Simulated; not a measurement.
# Cr2Fe2O6, PBE +U: a self-consistent calculation at fixed positions

Program: an electronic-structure code (development build), plane waves with its own PAW datasets. The cell matches entry 2107479 of the Crystallography Open Database, at 1.041 times its volume per atom.

## Input

Lengths are in Å, energies in eV and positions fractional. Keys for the starting density, mixing and convergence are left out.

```yaml
crystal:
  lattice:
    - [2.57276884, 1.48538508, 4.71685774]
    - [-2.57276884, 1.48538508, 4.71685774]
    - [0.0, -2.97078029, 4.71685774]
  atoms:
    - { symbol: Cr, position: [0.35412, 0.35412, 0.35412] }
    - { symbol: Cr, position: [0.64588, 0.64588, 0.64588] }
    - { symbol: Fe, position: [0.14523, 0.14523, 0.14523] }
    - { symbol: Fe, position: [0.85477, 0.85477, 0.85477] }
    - { symbol: O, position: [0.55162, 0.93892, 0.26852] }
    - { symbol: O, position: [0.26852, 0.55162, 0.93892] }
    - { symbol: O, position: [0.93892, 0.26852, 0.55162] }
    - { symbol: O, position: [0.44838, 0.06108, 0.73148] }
    - { symbol: O, position: [0.73148, 0.44838, 0.06108] }
    - { symbol: O, position: [0.06108, 0.73148, 0.44838] }
kpoints:
  mp_grid: { grid: [4, 4, 4], shift: [0.0, 0.0, 0.0] }
magnetization:
  spin_polarized: true
scf:
  occupations: { method: fermi_dirac, width: 0.0493 }
hamiltonian:
  pseudopotentials: { kind: paw }
  xc: pbe
  hubbard: { projectors: atomic, sites: [{ species: Cr, l: d, u_eff: 2.65 }] }
basis:
  ecutwfc: 420
```

## Result

- Free energy: -19117.4385 eV per cell, -1911.7439 eV per atom (its zero depends on the PAW datasets)
- Energy extrapolated to zero smearing: -19117.4380 eV per cell
- Valence electrons: 96
- k-points at the start of the run: 14
- Spin: collinear
- Total spin moment of the cell: about 4.0 μB

Electrons near each atom are the smooth valence density's integral over a sphere (radii in Å: Cr 1.40, Fe 1.40, O 0.95). The spheres may overlap, only waves up to 11 Å⁻¹ are summed, and the values aren't ionic charges. The spin moments are the program's own, from other spheres that don't overlap.

| Atom | Electrons | Spin moment, μB |
|---|---|---|
| Cr 1 | 13.91 | -2.24 |
| Cr 2 | 13.91 | -2.24 |
| Fe 3 | 15.34 | 3.71 |
| Fe 4 | 15.34 | 3.71 |
| O 5 | 5.68 | 0.24 |
| O 6 | 5.68 | 0.24 |
| O 7 | 5.68 | 0.24 |
| O 8 | 5.68 | 0.24 |
| O 9 | 5.68 | 0.24 |
| O 10 | 5.68 | 0.24 |

Long-wave Fourier components of the smooth valence density, as the integral over the cell of the density times exp(-iG·r), in electrons:

| h k l | d, Å | Re | Im |
|---|---|---|---|
| 1 1 1 | 4.717 | -1.73 | 0.00 |
| 0 1 0 | 4.250 | 1.07 | 0.00 |
| 0 0 1 | 4.250 | 1.07 | 0.00 |
| 1 0 0 | 4.250 | 1.07 | 0.00 |
| 0 1 1 | 3.771 | -14.8 | 0.00 |
| 1 1 0 | 3.771 | -14.8 | 0.00 |
| 1 0 1 | 3.771 | -14.8 | 0.00 |
| 1 2 1 | 2.771 | -31.4 | 0.00 |
| 1 1 2 | 2.771 | -31.4 | 0.00 |
| 2 1 1 | 2.771 | -31.4 | 0.00 |
| 0 1 -1 | 2.573 | 25.6 | 0.00 |
| 1 0 -1 | 2.573 | 25.6 | 0.00 |
| 1 -1 0 | 2.573 | 25.6 | 0.00 |
| 2 2 1 | 2.389 | -0.09 | 0.00 |

This state isn't known to be the ground state.
